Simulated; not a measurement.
# GdNi2, PBE +U: a self-consistent calculation at fixed positions

Program: an electronic-structure code (development build), plane waves with its own PAW datasets. The cell is a known structure type with other elements put in, at an estimated volume. It was generated, and needn't be a real material.

## Input

Lengths are in Å, energies in eV and positions fractional. Keys for the starting density, mixing and convergence are left out.

```yaml
crystal:
  lattice:
    - [3.9254646, 0.0, 0.0]
    - [-1.9627318, 3.39955663, 0.0]
    - [0.0, 0.0, 3.84552404]
  atoms:
    - { symbol: Gd, position: [0.0, 0.0, 0.0] }
    - { symbol: Ni, position: [0.3333, 0.6667, 0.5] }
    - { symbol: Ni, position: [0.6666, 0.3333, 0.5] }
kpoints:
  mp_grid: { grid: [5, 5, 5], shift: [0.0, 0.0, 0.5] }
magnetization:
  spin_polarized: true
scf:
  occupations: { method: fermi_dirac, width: 0.1038 }
hamiltonian:
  pseudopotentials: { kind: paw }
  xc: pbe
  hubbard:
    projectors: atomic
    sites:
      - { species: Gd, l: f, u_eff: 2.76 }
      - { species: Ni, l: d, u_eff: 3.34 }
basis:
  ecutwfc: 420
```

## Result

- Free energy: -21010.1235 eV per cell, -7003.3745 eV per atom (its zero depends on the PAW datasets)
- Energy extrapolated to zero smearing: -21010.0872 eV per cell
- Valence electrons: 54
- k-points at the start of the run: 27
- Spin: collinear
- Total spin moment of the cell: about 7.2 μB

Electrons near each atom are the smooth valence density's integral over a sphere (radii in Å: Gd 1.40, Ni 1.38). The spheres may overlap, only waves up to 11 Å⁻¹ are summed, and the values aren't ionic charges. The spin moments are the program's own, from other spheres that don't overlap.

| Atom | Electrons | Spin moment, μB |
|---|---|---|
| Gd 1 | 15.66 | 7.06 |
| Ni 2 | 17.92 | -0.05 |
| Ni 3 | 17.92 | -0.05 |

Long-wave Fourier components of the smooth valence density, as its integral over the cell times exp(-iG·r), in electrons:

| h k l | d, Å | Re | Im |
|---|---|---|---|
| 0 0 1 | 3.845 | -17.8 | 0.00 |
| 0 1 0 | 3.400 | -2.98 | 0.00 |
| 1 0 0 | 3.400 | -2.99 | 0.00 |
| 1 -1 0 | 3.400 | -2.99 | 0.00 |
| 0 1 1 | 2.547 | 21.3 | 0.00 |
| 0 1 -1 | 2.547 | 21.3 | 0.00 |
| 1 0 1 | 2.547 | 21.3 | 0.00 |
| 1 0 -1 | 2.547 | 21.3 | 0.00 |
| 1 -1 1 | 2.547 | 21.3 | 0.00 |
| 1 -1 -1 | 2.547 | 21.3 | 0.00 |
| 1 -2 0 | 1.963 | 27.0 | 0.01 |
| 1 1 0 | 1.963 | 27.0 | 0.01 |
| 2 -1 0 | 1.963 | 27.0 | 0.01 |
| 0 0 2 | 1.923 | 26.3 | 0.00 |

This state isn't known to be the ground state.
